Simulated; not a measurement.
# Br4Cl4, Hartree-Fock: a self-consistent calculation at fixed positions

Program: an electronic-structure code (development build), plane waves with its own PAW datasets. The cell is a known structure type with other elements put in, at an estimated volume. It was generated, and needn't be a real material.

## Input

Lengths are in Å, energies in eV and positions fractional. Keys for the starting density, mixing and convergence are left out.

```yaml
crystal:
  lattice:
    - [-13.867047, 0.0, 0.0]
    - [0.0, -3.488863, 2.695799]
    - [0.0, 3.488863, 2.695799]
  atoms:
    - { symbol: Br, position: [0.83814, 0.94333, 0.05667] }
    - { symbol: Br, position: [0.16186, 0.05667, 0.94333] }
    - { symbol: Br, position: [0.66186, 0.44333, 0.55667] }
    - { symbol: Br, position: [0.33814, 0.55667, 0.44333] }
    - { symbol: Cl, position: [0.9532, 0.1903, 0.4087] }
    - { symbol: Cl, position: [0.0468, 0.4087, 0.1903] }
    - { symbol: Cl, position: [0.5468, 0.6903, 0.9087] }
    - { symbol: Cl, position: [0.4532, 0.9087, 0.6903] }
kpoints:
  mp_grid: { grid: [1, 3, 3], shift: [0, 0, 0] }
magnetization:
  spin_polarized: false
scf:
  occupations: { method: gaussian, width: 0.0266 }
hamiltonian:
  pseudopotentials: { kind: paw }
  xc: hf
basis:
  ecutwfc: 420
```

## Result

The hybrid ran on the mesh above. Its free energy and density were then corrected to a 2×4×4 mesh, by adding the change that a PBE run showed between the two meshes.

- Free energy: -15222.7412 eV per cell, -1902.8426 eV per atom (its zero depends on the PAW datasets)
- Valence electrons: 56
- k-points at the start of the run: 4
- Spin: not polarised

Electrons near each atom are the smooth valence density's integral over a sphere (radii in Å: Br 1.40, Cl 1.28). The spheres may overlap, only waves up to 11 Å⁻¹ are summed, and the values aren't ionic charges.

| Atom | Electrons |
|---|---|
| Br 1 | 5.97 |
| Br 2 | 5.97 |
| Br 3 | 5.97 |
| Br 4 | 5.97 |
| Cl 5 | 6.33 |
| Cl 6 | 6.33 |
| Cl 7 | 6.33 |
| Cl 8 | 6.33 |

Long-wave Fourier components of the smooth valence density, as its integral over the cell times exp(-iG·r), in electrons:

| h k l | d, Å | Re | Im |
|---|---|---|---|
| 2 0 0 | 6.934 | 9.53 | 0.00 |
| 1 0 1 | 4.078 | 4.31 | -13.1 |
| 1 0 -1 | 4.078 | 4.31 | 13.1 |
| 1 1 0 | 4.078 | 4.31 | -13.1 |
| 1 -1 0 | 4.078 | 4.31 | 13.1 |
| 2 0 1 | 3.634 | 2.68 | -5.41 |
| 2 0 -1 | 3.634 | -2.68 | -5.41 |
| 2 1 0 | 3.634 | -2.68 | 5.41 |
| 2 -1 0 | 3.634 | 2.68 | 5.41 |
| 0 1 -1 | 3.489 | 13.6 | 0.00 |
| 4 0 0 | 3.467 | -2.36 | 0.00 |
| 1 1 -1 | 3.383 | -11.9 | 0.00 |
| 1 -1 1 | 3.383 | 11.9 | 0.00 |
| 3 0 1 | 3.135 | -13.2 | -6.67 |

This state isn't known to be the ground state.
